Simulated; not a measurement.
# Fe2Sr3C5Cl2, PBE: a self-consistent calculation at fixed positions

Program: an electronic-structure code (development build), plane waves with its own PAW datasets. The cell is disordered. It was generated, and needn't be a real material.

## Input

Lengths are in Å, energies in eV and positions fractional. Keys for the starting density, mixing and convergence are left out.

```yaml
crystal:
  lattice:
    - [5.321106, -0.165519, -1.050742]
    - [-0.427621, 6.202769, 0.419961]
    - [0.228189, -0.270268, 5.771387]
  atoms:
    - { symbol: Fe, position: [0.780324, 0.434316, 0.683686] }
    - { symbol: Fe, position: [0.148892, 0.815244, 0.848102] }
    - { symbol: Sr, position: [0.591773, 0.616101, 0.228921] }
    - { symbol: C, position: [0.454228, 0.786264, 0.646479] }
    - { symbol: Cl, position: [0.829962, 0.953238, 0.581374] }
    - { symbol: Cl, position: [0.168636, 0.445236, 0.938613] }
    - { symbol: C, position: [0.180366, 0.438767, 0.416515] }
    - { symbol: C, position: [0.110866, 0.180621, 0.717561] }
    - { symbol: C, position: [0.741661, 0.742419, 0.839476] }
    - { symbol: C, position: [0.158876, 0.729039, 0.436118] }
    - { symbol: Sr, position: [0.840856, 0.10559, 0.048865] }
    - { symbol: Sr, position: [0.396051, 0.104217, 0.366386] }
kpoints:
  mp_grid: { grid: [4, 3, 3], shift: [0.0, 0.0, 0.0] }
magnetization:
  spin_polarized: false
scf:
  occupations: { method: methfessel_paxton, width: 0.0243 }
  lower_state_search: "off"
hamiltonian:
  pseudopotentials: { kind: paw }
  xc: pbe
basis:
  ecutwfc: 420
```

## Result

- Free energy: -22988.5314 eV per cell, -1915.7110 eV per atom (its zero depends on the PAW datasets)
- Energy extrapolated to zero smearing: -22988.5314 eV per cell
- Valence electrons: 96
- k-points at the start of the run: 19
- Spin: not polarised

Electrons near each atom are the smooth valence density's integral over a sphere (radii in Å: Fe 1.40, Sr 1.40, C 1.06, Cl 1.28). The spheres may overlap, only waves up to 11 Å⁻¹ are summed, and the values aren't ionic charges.

| Atom | Electrons |
|---|---|
| Fe 1 | 15.43 |
| Fe 2 | 15.66 |
| Sr 3 | 8.19 |
| C 4 | 3.52 |
| Cl 5 | 6.51 |
| Cl 6 | 6.40 |
| C 7 | 3.32 |
| C 8 | 3.43 |
| C 9 | 3.61 |
| C 10 | 3.43 |
| Sr 11 | 8.26 |
| Sr 12 | 8.27 |

Long-wave Fourier components of the smooth valence density, as its integral over the cell times exp(-iG·r), in electrons:

| h k l | d, Å | Re | Im |
|---|---|---|---|
| 0 1 0 | 6.193 | -2.49 | 8.75 |
| 0 0 1 | 5.714 | -1.07 | 20.2 |
| 1 0 0 | 5.330 | 10.8 | 2.55 |
| 1 -1 0 | 4.278 | -6.09 | -7.55 |
| 1 0 -1 | 4.232 | 12.4 | -20.9 |
| 0 1 1 | 4.202 | -3.92 | 1.14 |
| 0 1 -1 | 4.197 | 9.05 | 8.18 |
| 1 1 0 | 3.838 | 10.8 | -8.35 |
| 1 -1 -1 | 3.646 | -10.5 | 15.6 |
| 1 0 1 | 3.632 | 3.85 | 12.0 |
| 1 1 -1 | 3.360 | 1.76 | -4.73 |
| 1 -1 1 | 3.239 | 12.7 | -4.79 |
| 0 2 0 | 3.097 | 2.06 | 7.51 |
| 1 1 1 | 3.037 | 15.8 | 14.5 |

This state isn't known to be the ground state.
